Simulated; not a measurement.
# Tm16Tl16, a composed functional: a self-consistent calculation at fixed positions

Program: an electronic-structure code (development build), plane waves with its own PAW datasets. The cell is disordered. It was generated, and needn't be a real material.

## Input

Lengths are in Å, energies in eV and positions fractional. Keys for the starting density, mixing and convergence are left out.

```yaml
crystal:
  lattice:
    - [9.80352, 0.021769, -1.302649]
    - [-0.974399, 9.196625, -1.216898]
    - [-0.311685, 1.432841, 9.154758]
  atoms:
    - { symbol: Tm, position: [0.799725, 0.680253, 0.813655] }
    - { symbol: Tm, position: [0.87771, 0.183794, 0.064759] }
    - { symbol: Tm, position: [0.672719, 0.354833, 0.833895] }
    - { symbol: Tm, position: [0.400018, 0.255432, 0.234068] }
    - { symbol: Tm, position: [0.017401, 0.537919, 0.212999] }
    - { symbol: Tm, position: [0.9483, 0.252331, 0.406842] }
    - { symbol: Tm, position: [0.485634, 0.618629, 0.990846] }
    - { symbol: Tm, position: [0.825512, 0.974715, 0.62142] }
    - { symbol: Tm, position: [0.41468, 0.27905, 0.584045] }
    - { symbol: Tm, position: [0.657777, 0.819615, 0.247195] }
    - { symbol: Tm, position: [0.126023, 0.540332, 0.900826] }
    - { symbol: Tm, position: [0.106252, 0.658452, 0.548149] }
    - { symbol: Tm, position: [0.696729, 0.413516, 0.188494] }
    - { symbol: Tm, position: [0.434206, 0.968053, 0.447864] }
    - { symbol: Tm, position: [0.297928, 0.02233, 0.811818] }
    - { symbol: Tm, position: [0.361883, 0.562115, 0.375689] }
    - { symbol: Tl, position: [0.874719, 0.868834, 0.065558] }
    - { symbol: Tl, position: [0.657404, 0.226766, 0.449839] }
    - { symbol: Tl, position: [0.762172, 0.494782, 0.54943] }
    - { symbol: Tl, position: [0.395929, 0.316006, 0.915147] }
    - { symbol: Tl, position: [0.957101, 0.874821, 0.35764] }
    - { symbol: Tl, position: [0.609165, 0.725844, 0.540056] }
    - { symbol: Tl, position: [0.415988, 0.77055, 0.705356] }
    - { symbol: Tl, position: [0.159389, 0.204035, 0.994967] }
    - { symbol: Tl, position: [0.117068, 0.843943, 0.980502] }
    - { symbol: Tl, position: [0.592745, 0.04247, 0.771761] }
    - { symbol: Tl, position: [0.181666, 0.011363, 0.222084] }
    - { symbol: Tl, position: [0.155498, 0.360564, 0.653318] }
    - { symbol: Tl, position: [0.353462, 0.812564, 0.167029] }
    - { symbol: Tl, position: [0.930315, 0.25531, 0.761616] }
    - { symbol: Tl, position: [0.161988, 0.049242, 0.506512] }
    - { symbol: Tl, position: [0.527, 0.052018, 0.063078] }
kpoints:
  mp_grid: { grid: [2, 2, 2], shift: [0.0, 0.5, 0.0] }
magnetization:
  spin_polarized: false
scf:
  occupations: { method: fermi_dirac }
  lower_state_search: "off"
hamiltonian:
  pseudopotentials: { kind: paw }
  xc:
    exchange: { pbe: { weight: 1.0, kappa: 0.851, mu: 0.2635 } }
    correlation: lyp
basis:
  ecutwfc: 420
```

## Result

- Free energy: -391393.8620 eV per cell, -12231.0582 eV per atom (its zero depends on the PAW datasets)
- Energy extrapolated to zero smearing: -391391.1027 eV per cell
- Valence electrons: 576
- k-points at the start of the run: 4
- Spin: not polarised

Electrons near each atom are the smooth valence density's integral over a sphere (radii in Å: Tm 1.40, Tl 1.40). The spheres may overlap, only waves up to 11 Å⁻¹ are summed, and the values aren't ionic charges.

| Atom | Electrons |
|---|---|
| Tm 1 | 21.01 |
| Tm 2 | 21.03 |
| Tm 3 | 21.08 |
| Tm 4 | 21.11 |
| Tm 5 | 20.93 |
| Tm 6 | 21.03 |
| Tm 7 | 20.99 |
| Tm 8 | 20.94 |
| Tm 9 | 21.09 |
| Tm 10 | 21.03 |
| Tm 11 | 20.97 |
| Tm 12 | 20.93 |
| Tm 13 | 21.02 |
| Tm 14 | 21.08 |
| Tm 15 | 21.09 |
| Tm 16 | 20.95 |
| Tl 17 | 11.62 |
| Tl 18 | 11.62 |
| Tl 19 | 11.50 |
| Tl 20 | 11.66 |
| Tl 21 | 11.62 |
| Tl 22 | 11.68 |
| Tl 23 | 11.55 |
| Tl 24 | 11.65 |
| Tl 25 | 11.65 |
| Tl 26 | 11.55 |
| Tl 27 | 11.71 |
| Tl 28 | 11.59 |
| Tl 29 | 11.67 |
| Tl 30 | 11.56 |
| Tl 31 | 11.64 |
| Tl 32 | 11.52 |

Long-wave Fourier components of the smooth valence density, as its integral over the cell times exp(-iG·r), in electrons:

| h k l | d, Å | Re | Im |
|---|---|---|---|
| 1 0 0 | 9.725 | -20.7 | -0.28 |
| 0 1 0 | 9.294 | 0.27 | -22.8 |
| 0 0 1 | 9.146 | -3.95 | -6.68 |
| 1 0 -1 | 7.274 | 5.63 | 3.55 |
| 1 -1 0 | 7.008 | -14.4 | -11.2 |
| 0 1 1 | 6.564 | -12.3 | -0.70 |
| 0 1 -1 | 6.475 | -21.4 | -1.96 |
| 1 1 0 | 6.463 | -9.79 | -5.74 |
| 1 0 1 | 6.183 | 4.84 | 8.42 |
| 1 -1 -1 | 5.938 | -5.75 | -11.9 |
| 1 1 -1 | 5.540 | 22.7 | 1.31 |
| 1 -1 1 | 5.251 | 18.7 | -12.0 |
| 1 1 1 | 5.051 | 3.86 | -29.7 |
| 2 0 0 | 4.863 | 9.97 | 29.6 |

This state isn't known to be the ground state.
